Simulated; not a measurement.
# Dy2Te4, a composed functional +U: a self-consistent calculation at fixed positions

Program: an electronic-structure code (development build), plane waves with its own PAW datasets. The cell is a known structure type with other elements put in, at an estimated volume. It was generated, and needn't be a real material.

## Input

Lengths are in Å, energies in eV and positions fractional. Keys for the starting density, mixing and convergence are left out.

```yaml
crystal:
  lattice:
    - [0.0, 4.78605, 4.78605]
    - [4.78605, 0.0, 4.78605]
    - [4.78605, 4.78605, 0.0]
  atoms:
    - { symbol: Dy, position: [0.0, 0.0, 0.0] }
    - { symbol: Dy, position: [0.25, 0.25, 0.25] }
    - { symbol: Te, position: [0.625, 0.625, 0.625] }
    - { symbol: Te, position: [0.125, 0.625, 0.625] }
    - { symbol: Te, position: [0.625, 0.625, 0.125] }
    - { symbol: Te, position: [0.625, 0.125, 0.625] }
kpoints:
  mp_grid: { grid: [3, 3, 3], shift: [0.0, 0.0, 0.0] }
magnetization:
  spin_polarized: false
scf:
  occupations: { method: methfessel_paxton, width: 0.0253 }
hamiltonian:
  pseudopotentials: { kind: paw }
  xc: { exchange: r2scan, correlation: pbe }
  hubbard:
    projectors: all-electron-ortho-atomic
    sites: [{ species: Dy, l: f, u_eff: 5.29 }]
basis:
  ecutwfc: 500
```

## Result

- Free energy: -49200.7675 eV per cell, -8200.1279 eV per atom (its zero depends on the PAW datasets)
- Energy extrapolated to zero smearing: -49200.7674 eV per cell
- Valence electrons: 104
- k-points at the start of the run: 14 (the crystal's symmetry wasn't imposed)
- Spin: not polarised

Electrons near each atom are the smooth valence density's integral over a sphere (radii in Å: Dy 1.40, Te 1.40). The spheres may overlap, only waves up to 11 Å⁻¹ are summed, and the values aren't ionic charges.

| Atom | Electrons |
|---|---|
| Dy 1 | 17.76 |
| Dy 2 | 17.76 |
| Te 3 | 13.98 |
| Te 4 | 13.98 |
| Te 5 | 13.98 |
| Te 6 | 13.98 |

Eigenvalues of the Hubbard occupation matrices (for one spin):

- Dy 1 4f: 0.00 0.00 1.00 1.00 1.00 1.00 1.00
- Dy 2 4f: 0.00 0.00 1.00 1.00 1.00 1.00 1.00

Long-wave Fourier components of the smooth valence density, as its integral over the cell times exp(-iG·r), in electrons:

| h k l | d, Å | Re | Im |
|---|---|---|---|
| 0 0 1 | 5.527 | -2.25 | 2.25 |
| 0 1 0 | 5.527 | -2.25 | 2.25 |
| 1 0 0 | 5.527 | -2.25 | 2.25 |
| 1 1 1 | 5.527 | -2.25 | -2.25 |
| 0 1 -1 | 3.384 | 27.3 | 0.00 |
| 1 0 -1 | 3.384 | 27.3 | 0.00 |
| 1 1 2 | 3.384 | 27.3 | 0.00 |
| 1 2 1 | 3.384 | 27.3 | 0.00 |
| 1 -1 0 | 3.384 | 27.3 | 0.00 |
| 2 1 1 | 3.384 | 27.3 | 0.00 |
| 0 1 2 | 2.886 | 25.4 | 25.4 |
| 0 2 1 | 2.886 | 25.4 | 25.4 |
| 1 0 2 | 2.886 | 25.3 | 25.3 |
| 1 1 -1 | 2.886 | 25.4 | -25.4 |

This state isn't known to be the ground state.
